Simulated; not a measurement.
# W2C6, r2SCAN: a self-consistent calculation at fixed positions

Program: an electronic-structure code (development build), plane waves with its own PAW datasets. The cell is a known structure type with other elements put in, at an estimated volume. It was generated, and needn't be a real material.

## Input

Lengths are in Å, energies in eV and positions fractional. Keys for the starting density, mixing and convergence are left out.

```yaml
crystal:
  lattice:
    - [2.432421, 4.213075, 0.0]
    - [-2.432421, 4.213075, 0.0]
    - [0.0, 0.0, 4.495563]
  atoms:
    - { symbol: W, position: [0.3333, 0.3334, 0.25] }
    - { symbol: W, position: [0.6666, 0.6667, 0.75] }
    - { symbol: C, position: [0.3333, 0.6667, 0.0] }
    - { symbol: C, position: [0.3333, 0.0, 0.5] }
    - { symbol: C, position: [0.0, 0.3333, 0.0] }
    - { symbol: C, position: [0.6667, 0.3333, 0.5] }
    - { symbol: C, position: [0.6667, 0.0, 0.0] }
    - { symbol: C, position: [0.0, 0.6667, 0.5] }
kpoints:
  mp_grid: { grid: [4, 4, 4], shift: [0.0, 0.0, 0.0] }
magnetization:
  spin_polarized: false
scf:
  occupations: { method: cold, width: 0.2256 }
  lower_state_search: "off"
hamiltonian:
  pseudopotentials: { kind: paw }
  xc: r2scan
basis:
  ecutwfc: 500
```

## Result

- Free energy: -22281.4966 eV per cell, -2785.1871 eV per atom (its zero depends on the PAW datasets)
- Energy extrapolated to zero smearing: -22281.5098 eV per cell
- Valence electrons: 52
- k-points at the start of the run: 24
- Spin: not polarised

Electrons near each atom are the smooth valence density's integral over a sphere (radii in Å: W 1.40, C 1.06). The spheres may overlap, only waves up to 11 Å⁻¹ are summed, and the values aren't ionic charges.

| Atom | Electrons |
|---|---|
| W 1 | 13.69 |
| W 2 | 13.69 |
| C 3 | 3.66 |
| C 4 | 3.66 |
| C 5 | 3.66 |
| C 6 | 3.66 |
| C 7 | 3.66 |
| C 8 | 3.66 |

Long-wave Fourier components of the smooth valence density, as its integral over the cell times exp(-iG·r), in electrons:

| h k l | d, Å | Re | Im |
|---|---|---|---|
| 0 1 0 | 4.213 | -9.83 | 0.00 |
| 1 0 0 | 4.213 | -9.83 | 0.00 |
| 1 1 0 | 4.213 | -9.83 | 0.00 |
| 0 1 1 | 3.074 | -13.1 | 0.00 |
| 0 1 -1 | 3.074 | 13.1 | 0.00 |
| 1 0 1 | 3.074 | -13.1 | 0.00 |
| 1 0 -1 | 3.074 | 13.1 | 0.00 |
| 1 1 1 | 3.074 | 13.1 | 0.00 |
| 1 1 -1 | 3.074 | -13.1 | 0.00 |
| 1 -1 0 | 2.432 | 6.04 | 0.01 |
| 1 2 0 | 2.432 | 6.04 | 0.00 |
| 2 1 0 | 2.432 | 6.04 | 0.00 |
| 0 0 2 | 2.248 | -1.00 | 0.00 |
| 1 -1 1 | 2.139 | 0.00 | 6.94 |

This state isn't known to be the ground state.
